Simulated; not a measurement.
# SBr4Mn, LDA with spin-orbit coupling: a self-consistent calculation at fixed positions

Program: an electronic-structure code (development build), plane waves with its own PAW datasets. The cell is a known structure type with other elements put in, at an estimated volume. It was generated, and needn't be a real material.

## Input

Lengths are in Å, energies in eV and positions fractional. Keys for the starting density, mixing and convergence are left out.

```yaml
crystal:
  lattice:
    - [0.0, 4.83816848, 4.83816848]
    - [4.83816848, 0.0, 4.83816848]
    - [4.83816848, 4.83816848, 0.0]
  atoms:
    - { symbol: S, position: [0.0, 0.0, 0.0] }
    - { symbol: Br, position: [0.88, 0.88, 0.88] }
    - { symbol: Br, position: [0.88, 0.88, 0.36] }
    - { symbol: Br, position: [0.36, 0.88, 0.88] }
    - { symbol: Br, position: [0.88, 0.36, 0.88] }
    - { symbol: Mn, position: [0.75, 0.75, 0.75], spin: 4.5, spin_axis: [-0.16571, 0.98389, 0.06707] }
kpoints:
  mp_grid: { grid: [3, 3, 3], shift: [0.0, 0.0, 0.0] }
magnetization:
  noncollinear: true
  spin_orbit: true
scf:
  occupations: { method: fermi_dirac }
hamiltonian:
  pseudopotentials: { kind: paw_fr }
  xc: lda
basis:
  ecutwfc: 420
```

## Result

- Free energy: -15479.8700 eV per cell, -2579.9783 eV per atom (its zero depends on the PAW datasets)
- Energy extrapolated to zero smearing: -15479.8130 eV per cell
- Valence electrons: 49
- k-points at the start of the run: 27
- Spin: spinor wavefunctions
- Total spin moment of the cell: about (-0.3, 1.8, 0.1) μB

Electrons near each atom are the smooth valence density's integral over a sphere (radii in Å: S 1.32, Br 1.40, Mn 1.40). The spheres may overlap, only waves up to 11 Å⁻¹ are summed, and the values aren't ionic charges. The spin moments are the program's own, under a smooth weight round each atom that overlaps its neighbours', so an atom can show some of a neighbour's spin and they needn't add up to the total.

| Atom | Electrons | Spin moment (x, y, z), μB |
|---|---|---|
| S 1 | 6.68 | 0.03, -0.18, -0.01 |
| Br 2 | 6.63 | 0.00, 0.01, 0.00 |
| Br 3 | 6.63 | 0.00, 0.01, 0.00 |
| Br 4 | 6.63 | 0.00, 0.01, 0.00 |
| Br 5 | 6.63 | 0.00, 0.01, 0.00 |
| Mn 6 | 15.42 | -0.32, 1.88, 0.13 |

Long-wave Fourier components of the smooth valence density, as its integral over the cell times exp(-iG·r), in electrons:

| h k l | d, Å | Re | Im |
|---|---|---|---|
| 0 0 1 | 5.587 | 12.9 | 20.2 |
| 0 1 0 | 5.587 | 12.9 | 20.2 |
| 1 0 0 | 5.587 | 12.9 | 20.2 |
| 1 1 1 | 5.587 | 12.9 | -20.2 |
| 0 1 1 | 4.838 | -7.37 | 0.00 |
| 1 0 1 | 4.838 | -7.37 | 0.00 |
| 1 1 0 | 4.838 | -7.37 | 0.00 |
| 0 1 -1 | 3.421 | 14.3 | 0.00 |
| 1 0 -1 | 3.421 | 14.3 | 0.00 |
| 1 1 2 | 3.421 | 14.3 | 0.00 |
| 1 2 1 | 3.421 | 14.3 | 0.00 |
| 1 -1 0 | 3.421 | 14.3 | 0.00 |
| 2 1 1 | 3.421 | 14.3 | 0.00 |
| 0 1 2 | 2.917 | -1.23 | -6.42 |

This state isn't known to be the ground state.
